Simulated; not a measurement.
# Mn2Sb2S4Br2, PBE: a self-consistent calculation at fixed positions

Program: an electronic-structure code (development build), plane waves with its own PAW datasets. The cell is a slab in vacuum. It was generated, and needn't be a real material.

## Input

Lengths are in Å, energies in eV and positions fractional. Keys for the starting density, mixing and convergence are left out.

```yaml
crystal:
  lattice:
    - [9.760497, 0.0, 0.0]
    - [0.005403, 3.930378, 0.0]
    - [0.0, 0.0, 22.5835365]
  atoms:
    - { symbol: Mn, position: [0.504083, 0.664146, 0.58143161] }
    - { symbol: Sb, position: [0.841112, 0.10778, 0.45102226] }
    - { symbol: Sb, position: [0.187945, 0.588642, 0.40334671] }
    - { symbol: S, position: [0.733536, 0.573823, 0.53278095] }
    - { symbol: S, position: [0.27642, 0.579298, 0.62361962] }
    - { symbol: Br, position: [0.414867, 0.072098, 0.51133457] }
    - { symbol: Br, position: [0.564997, 0.615069, 0.37638038] }
    - { symbol: S, position: [0.027056, 0.176155, 0.4769506] }
    - { symbol: S, position: [0.96244, 0.578821, 0.38158459] }
    - { symbol: Mn, position: [0.002018, 0.567179, 0.58484251] }
kpoints:
  mp_grid: { grid: [2, 5, 1], shift: [0.0, 0.0, 0.0] }
magnetization:
  spin_polarized: false
scf:
  occupations: { method: methfessel_paxton, width: 0.1174 }
  lower_state_search: "off"
hamiltonian:
  pseudopotentials: { kind: paw }
  xc: pbe
efield:
  axis: 3
  dipole_correction: true
  amplitude: -0.198
basis:
  ecutwfc: 420
```

## Result

- Free energy: -29929.3154 eV per cell, -2992.9315 eV per atom (its zero depends on the PAW datasets)
- Energy extrapolated to zero smearing: -29929.3095 eV per cell
- Valence electrons: 98
- k-points at the start of the run: 6
- Spin: not polarised

Electrons near each atom are the smooth valence density's integral over a sphere (radii in Å: Mn 1.40, Sb 1.40, S 1.32, Br 1.40). The spheres may overlap, only waves up to 11 Å⁻¹ are summed, and the values aren't ionic charges.

| Atom | Electrons |
|---|---|
| Mn 1 | 14.02 |
| Sb 2 | 13.48 |
| Sb 3 | 12.97 |
| S 4 | 5.11 |
| S 5 | 5.00 |
| Br 6 | 5.97 |
| Br 7 | 5.87 |
| S 8 | 5.85 |
| S 9 | 5.40 |
| Mn 10 | 13.65 |

Long-wave Fourier components of the smooth valence density, as its integral over the cell times exp(-iG·r), in electrons:

| h k l | d, Å | Re | Im |
|---|---|---|---|
| 0 0 1 | 22.584 | -84.0 | -1.93 |
| 0 0 2 | 11.292 | 48.9 | 1.49 |
| 1 0 0 | 9.761 | 10.6 | -1.31 |
| 1 0 1 | 8.960 | -7.86 | -7.17 |
| 1 0 -1 | 8.960 | -11.4 | 5.52 |
| 0 0 3 | 7.528 | -8.88 | 1.52 |
| 1 0 2 | 7.384 | 4.93 | 17.2 |
| 1 0 -2 | 7.384 | 8.71 | -5.39 |
| 1 0 3 | 5.961 | -2.19 | -24.8 |
| 1 0 -3 | 5.961 | -3.06 | 3.04 |
| 0 0 4 | 5.646 | -20.7 | -4.79 |
| 1 0 4 | 4.887 | -1.24 | 26.7 |
| 1 0 -4 | 4.887 | -2.42 | -1.12 |
| 2 0 0 | 4.880 | 17.5 | 3.24 |

This state isn't known to be the ground state.
